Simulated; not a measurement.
# PtGeHf, PBE: a self-consistent calculation at fixed positions

Program: an electronic-structure code (development build), plane waves with its own PAW datasets. The cell is a known structure type with other elements put in, at an estimated volume. It was generated, and needn't be a real material.

## Input

Lengths are in Å, energies in eV and positions fractional. Keys for the starting density, mixing and convergence are left out.

```yaml
crystal:
  lattice:
    - [0.0, 3.018421, 3.018421]
    - [3.018421, 0.0, 3.018421]
    - [3.018421, 3.018421, 0.0]
  atoms:
    - { symbol: Pt, position: [0.5, 0.5, 0.5] }
    - { symbol: Ge, position: [0.0, 0.0, 0.0] }
    - { symbol: Hf, position: [0.25, 0.25, 0.25] }
kpoints:
  mp_grid: { grid: [5, 5, 5], shift: [0.0, 0.0, 0.0] }
magnetization:
  spin_polarized: false
scf:
  occupations: { method: gaussian, width: 0.0405 }
  lower_state_search: "off"
hamiltonian:
  pseudopotentials: { kind: paw }
  xc: pbe
basis:
  ecutwfc: 420
```

## Result

- Free energy: -32540.0348 eV per cell, -10846.6783 eV per atom (its zero depends on the PAW datasets)
- Energy extrapolated to zero smearing: -32540.0330 eV per cell
- Valence electrons: 58
- k-points at the start of the run: 10
- Spin: not polarised

Electrons near each atom are the smooth valence density's integral over a sphere (radii in Å: Pt 1.40, Ge 1.40, Hf 1.40). The spheres may overlap, only waves up to 11 Å⁻¹ are summed, and the values aren't ionic charges.

| Atom | Electrons |
|---|---|
| Pt 1 | 17.19 |
| Ge 2 | 13.23 |
| Hf 3 | 24.50 |

Long-wave Fourier components of the smooth valence density, as the integral over the cell of the density times exp(-iG·r), in electrons:

| h k l | d, Å | Re | Im |
|---|---|---|---|
| 0 0 1 | 3.485 | -1.80 | -19.0 |
| 0 1 0 | 3.485 | -1.80 | -19.0 |
| 1 0 0 | 3.485 | -1.80 | -19.0 |
| 1 1 1 | 3.485 | -1.80 | 19.0 |
| 0 1 1 | 3.018 | 3.12 | 0.00 |
| 1 0 1 | 3.018 | 3.12 | 0.00 |
| 1 1 0 | 3.018 | 3.12 | 0.00 |
| 0 1 -1 | 2.134 | 27.8 | 0.00 |
| 1 0 -1 | 2.134 | 27.8 | 0.00 |
| 1 1 2 | 2.134 | 27.8 | 0.00 |
| 1 2 1 | 2.134 | 27.8 | 0.00 |
| 1 -1 0 | 2.134 | 27.8 | 0.00 |
| 2 1 1 | 2.134 | 27.8 | 0.00 |
| 0 1 2 | 1.820 | 1.42 | 10.7 |

This state isn't known to be the ground state.
